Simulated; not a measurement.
# B2Au3Lu, a composed functional: a self-consistent calculation at fixed positions

Program: an electronic-structure code (development build), plane waves with its own PAW datasets. The cell is a known structure type with other elements put in, then strained and with its atoms displaced. It was generated, and needn't be a real material.

## Input

Lengths are in Å, energies in eV and positions fractional. Keys for the starting density, mixing and convergence are left out.

```yaml
crystal:
  lattice:
    - [5.867142, 0.061571, 0.028739]
    - [-2.880249, 4.831081, -0.107286]
    - [0.016142, -0.060264, 3.162027]
  atoms:
    - { symbol: B, position: [0.340319, 0.673087, 0.98109] }
    - { symbol: B, position: [0.699992, 0.367389, 0.012516] }
    - { symbol: Au, position: [0.49231, 0.988844, 0.480618] }
    - { symbol: Au, position: [0.523116, 0.495798, 0.559593] }
    - { symbol: Au, position: [0.982384, 0.465295, 0.496041] }
    - { symbol: Lu, position: [0.996759, 0.021817, 0.984051] }
kpoints:
  mp_grid: { grid: [4, 4, 6], shift: [0.0, 0.0, 0.0] }
magnetization:
  spin_polarized: false
scf:
  occupations: { method: fermi_dirac, width: 0.0104 }
  lower_state_search: "off"
hamiltonian:
  pseudopotentials: { kind: paw }
  xc: { exchange: r2scan, correlation: pbe }
basis:
  ecutwfc: 500
```

## Result

- Free energy: -54537.8036 eV per cell, -9089.6339 eV per atom (its zero depends on the PAW datasets)
- Energy extrapolated to zero smearing: -54537.8029 eV per cell
- Valence electrons: 88
- k-points at the start of the run: 52
- Spin: not polarised

Electrons near each atom are the smooth valence density's integral over a sphere (radii in Å: B 1.15, Au 1.40, Lu 1.40). The spheres may overlap, only waves up to 11 Å⁻¹ are summed, and the values aren't ionic charges.

| Atom | Electrons |
|---|---|
| B 1 | 2.81 |
| B 2 | 3.01 |
| Au 3 | 18.16 |
| Au 4 | 18.20 |
| Au 5 | 18.24 |
| Lu 6 | 22.83 |

Long-wave Fourier components of the smooth valence density, as its integral over the cell times exp(-iG·r), in electrons:

| h k l | d, Å | Re | Im |
|---|---|---|---|
| 1 0 0 | 5.071 | 3.70 | 3.94 |
| 1 -1 0 | 4.974 | 2.92 | 2.71 |
| 0 1 0 | 4.858 | 3.18 | -5.27 |
| 0 0 1 | 3.160 | -15.4 | 4.53 |
| 2 -1 0 | 2.933 | 8.28 | 6.57 |
| 1 1 0 | 2.862 | 8.24 | -8.94 |
| 1 -2 0 | 2.810 | 6.69 | 4.82 |
| 1 -1 1 | 2.703 | 26.2 | 9.81 |
| 0 1 -1 | 2.697 | 23.9 | 3.14 |
| 1 0 -1 | 2.695 | 25.0 | -0.35 |
| 1 0 1 | 2.669 | 24.0 | -2.86 |
| 1 -1 -1 | 2.634 | 25.1 | -4.07 |
| 0 1 1 | 2.604 | 23.6 | -3.45 |
| 2 0 0 | 2.535 | 43.1 | 1.26 |

This state isn't known to be the ground state.
